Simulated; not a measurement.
# TiF4, r2SCAN: a self-consistent calculation at fixed positions

Program: an electronic-structure code (development build), plane waves with its own PAW datasets. The system is an isolated atom, molecule or cluster in a periodic box.

## Input

Lengths are in Å, energies in eV and positions fractional. Keys for the starting density, mixing and convergence are left out.

```yaml
crystal:
  lattice:
    - [10.199326, 0.0, 0.0]
    - [0.0, 10.199326, 0.0]
    - [0.0, 0.0, 10.199326]
  atoms:
    - { symbol: Ti, position: [0.5, 0.5, 0.5], spin: 1 }
    - { symbol: F, position: [0.61326968, 0.61326968, 0.61326968] }
    - { symbol: F, position: [0.61326968, 0.38673032, 0.38673032] }
    - { symbol: F, position: [0.38673032, 0.61326968, 0.38673032] }
    - { symbol: F, position: [0.38673032, 0.38673032, 0.61326968] }
kpoints:
  mp_grid: { grid: [1, 1, 1], shift: [0.0, 0.0, 0.0] }
magnetization:
  spin_polarized: true
scf:
  occupations: { method: gaussian, width: 0.189 }
hamiltonian:
  pseudopotentials: { kind: paw }
  xc: r2scan
basis:
  ecutwfc: 500
```

## Result

- Free energy: -5746.2213 eV per cell, -1149.2443 eV per atom (its zero depends on the PAW datasets)
- Energy extrapolated to zero smearing: -5746.2213 eV per cell
- Valence electrons: 40
- k-points at the start of the run: 1
- Spin: collinear, with every site's spin moment under 0.01 μB

Electrons near each atom are the smooth valence density's integral over a sphere (radii in Å: Ti 1.40, F 0.96). The spheres may overlap, only waves up to 11 Å⁻¹ are summed, and the values aren't ionic charges.

| Atom | Electrons |
|---|---|
| Ti 1 | 10.70 |
| F 2 | 6.61 |
| F 3 | 6.61 |
| F 4 | 6.61 |
| F 5 | 6.61 |

Long-wave Fourier components of the smooth valence density, as its integral over the cell times exp(-iG·r), in electrons:

| h k l | d, Å | Re | Im |
|---|---|---|---|
| 0 0 1 | 10.199 | -31.9 | 0.00 |
| 0 1 0 | 10.199 | -31.9 | 0.00 |
| 1 0 0 | 10.199 | -31.9 | 0.00 |
| 0 1 1 | 7.212 | 25.8 | 0.00 |
| 0 1 -1 | 7.212 | 25.8 | 0.00 |
| 1 0 1 | 7.212 | 25.8 | 0.00 |
| 1 0 -1 | 7.212 | 25.8 | 0.00 |
| 1 1 0 | 7.212 | 25.8 | 0.00 |
| 1 -1 0 | 7.212 | 25.8 | 0.00 |
| 1 1 1 | 5.889 | -21.2 | -7.52 |
| 1 1 -1 | 5.889 | -21.2 | 7.52 |
| 1 -1 1 | 5.889 | -21.2 | 7.52 |
| 1 -1 -1 | 5.889 | -21.2 | -7.52 |
| 0 0 2 | 5.100 | 13.0 | 0.00 |

This state isn't known to be the ground state.
